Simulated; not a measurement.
# Lu2Si2AlB, PBE: a self-consistent calculation at fixed positions

Program: an electronic-structure code (development build), plane waves with its own PAW datasets. The cell is a crystal's, with a point defect. It was generated, and needn't be a real material.

## Input

Lengths are in Å, energies in eV and positions fractional. Keys for the starting density, mixing and convergence are left out.

```yaml
crystal:
  lattice:
    - [0.04949, 0.034726, 4.226315]
    - [4.269385, -2.984337, 2.140637]
    - [4.116354, 2.830434, -2.036536]
  atoms:
    - { symbol: Lu, position: [0.487252, 0.725559, 0.713059] }
    - { symbol: Lu, position: [0.499153, 0.282187, 0.286336] }
    - { symbol: Si, position: [0.84275, 0.677483, 0.321165] }
    - { symbol: Si, position: [0.206302, 0.281332, 0.706316] }
    - { symbol: Al, position: [0.003665, 0.98899, 0.016254] }
    - { symbol: B, position: [0.826935, 0.260225, 0.723489] }
kpoints:
  mp_grid: { grid: [5, 4, 4], shift: [0.5, 0.5, 0.5] }
magnetization:
  spin_polarized: false
scf:
  occupations: { method: fermi_dirac }
  lower_state_search: "off"
hamiltonian:
  pseudopotentials: { kind: paw }
  xc: pbe
basis:
  ecutwfc: 420
```

## Result

- Free energy: -31428.3707 eV per cell, -5238.0618 eV per atom (its zero depends on the PAW datasets)
- Energy extrapolated to zero smearing: -31428.3206 eV per cell
- Valence electrons: 64
- k-points at the start of the run: 40
- Spin: not polarised

Electrons near each atom are the smooth valence density's integral over a sphere (radii in Å: Lu 1.40, Si 1.40, Al 1.40, B 1.15). The spheres may overlap, only waves up to 11 Å⁻¹ are summed, and the values aren't ionic charges.

| Atom | Electrons |
|---|---|
| Lu 1 | 22.94 |
| Lu 2 | 23.04 |
| Si 3 | 3.48 |
| Si 4 | 4.07 |
| Al 5 | 2.65 |
| B 6 | 3.54 |

Long-wave Fourier components of the smooth valence density, as its integral over the cell times exp(-iG·r), in electrons:

| h k l | d, Å | Re | Im |
|---|---|---|---|
| 0 1 0 | 4.878 | -7.62 | -2.28 |
| 0 0 1 | 4.715 | -10.1 | 2.24 |
| 0 1 1 | 4.190 | -29.2 | 1.21 |
| 1 1 0 | 3.810 | 7.41 | -0.74 |
| 1 0 -1 | 3.736 | 6.42 | -0.57 |
| 1 0 0 | 3.453 | -34.0 | -0.14 |
| 1 1 -1 | 3.397 | -36.4 | -1.84 |
| 0 1 -1 | 2.923 | 31.1 | -0.84 |
| 1 2 0 | 2.693 | 29.4 | -1.24 |
| 1 -1 -1 | 2.666 | 31.2 | 2.93 |
| 1 1 1 | 2.663 | 30.2 | 1.70 |
| 1 0 -2 | 2.587 | 28.0 | 0.30 |
| 0 2 1 | 2.557 | 17.0 | -2.07 |
| 0 1 2 | 2.486 | 17.5 | 0.73 |

This state isn't known to be the ground state.
